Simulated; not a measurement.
# PdI2Cs2Br4, a composed functional: a self-consistent calculation at fixed positions

Program: an electronic-structure code (development build), plane waves with its own PAW datasets. The cell is a slab in vacuum. It was generated, and needn't be a real material.

## Input

Lengths are in Å, energies in eV and positions fractional. Keys for the starting density, mixing and convergence are left out.

```yaml
crystal:
  lattice:
    - [7.463236, 0.0, 0.0]
    - [2.217947, -7.31957, 0.0]
    - [0.0, 0.0, 20.63431523]
  atoms:
    - { symbol: Pd, position: [0.596941, 0.390972, 0.5815988] }
    - { symbol: I, position: [0.930115, 0.080988, 0.58806484] }
    - { symbol: I, position: [0.238194, 0.764915, 0.58011631] }
    - { symbol: Cs, position: [0.592538, 0.904466, 0.43257304] }
    - { symbol: Cs, position: [0.105398, 0.398672, 0.43143605] }
    - { symbol: Br, position: [0.116515, 0.885565, 0.41193516] }
    - { symbol: Br, position: [0.799327, 0.605669, 0.5806137] }
    - { symbol: Br, position: [0.589057, 0.405155, 0.46493899] }
    - { symbol: Br, position: [0.387912, 0.191391, 0.58508498] }
kpoints:
  mp_grid: { grid: [3, 3, 1], shift: [0.0, 0.0, 0.0] }
magnetization:
  spin_polarized: false
scf:
  occupations: { method: fermi_dirac, width: 0.0121 }
  lower_state_search: "off"
hamiltonian:
  pseudopotentials: { kind: paw }
  xc: { exchange: r2scan, correlation: pbe }
efield:
  axis: 3
  dipole_correction: true
basis:
  ecutwfc: 500
```

## Result

- Free energy: -44588.6478 eV per cell, -4954.2942 eV per atom (its zero depends on the PAW datasets)
- Energy extrapolated to zero smearing: -44588.6478 eV per cell
- Valence electrons: 98
- k-points at the start of the run: 5
- Spin: not polarised

Electrons near each atom are the smooth valence density's integral over a sphere (radii in Å: Pd 1.40, I 1.40, Cs 1.40, Br 1.40). The spheres may overlap, only waves up to 11 Å⁻¹ are summed, and the values aren't ionic charges.

| Atom | Electrons |
|---|---|
| Pd 1 | 17.11 |
| I 2 | 15.00 |
| I 3 | 14.99 |
| Cs 4 | 6.68 |
| Cs 5 | 6.68 |
| Br 6 | 6.11 |
| Br 7 | 6.06 |
| Br 8 | 6.13 |
| Br 9 | 6.07 |

Long-wave Fourier components of the smooth valence density, as its integral over the cell times exp(-iG·r), in electrons:

| h k l | d, Å | Re | Im |
|---|---|---|---|
| 0 0 1 | 20.634 | -84.9 | 20.3 |
| 0 0 2 | 10.317 | 50.9 | -33.4 |
| 0 1 0 | 7.320 | -0.53 | -3.91 |
| 1 0 0 | 7.143 | -1.93 | 0.95 |
| 0 1 1 | 6.898 | 5.47 | 2.38 |
| 0 1 -1 | 6.898 | -2.62 | 4.75 |
| 0 0 3 | 6.878 | -8.53 | 35.2 |
| 1 0 1 | 6.750 | -0.58 | -2.65 |
| 1 0 -1 | 6.750 | 5.77 | 0.34 |
| 1 1 0 | 6.066 | 34.0 | -0.41 |
| 0 1 2 | 5.970 | -9.75 | -0.65 |
| 0 1 -2 | 5.970 | 2.75 | -4.59 |
| 1 0 2 | 5.873 | 0.84 | 3.97 |
| 1 0 -2 | 5.873 | -9.04 | -0.80 |

This state isn't known to be the ground state.
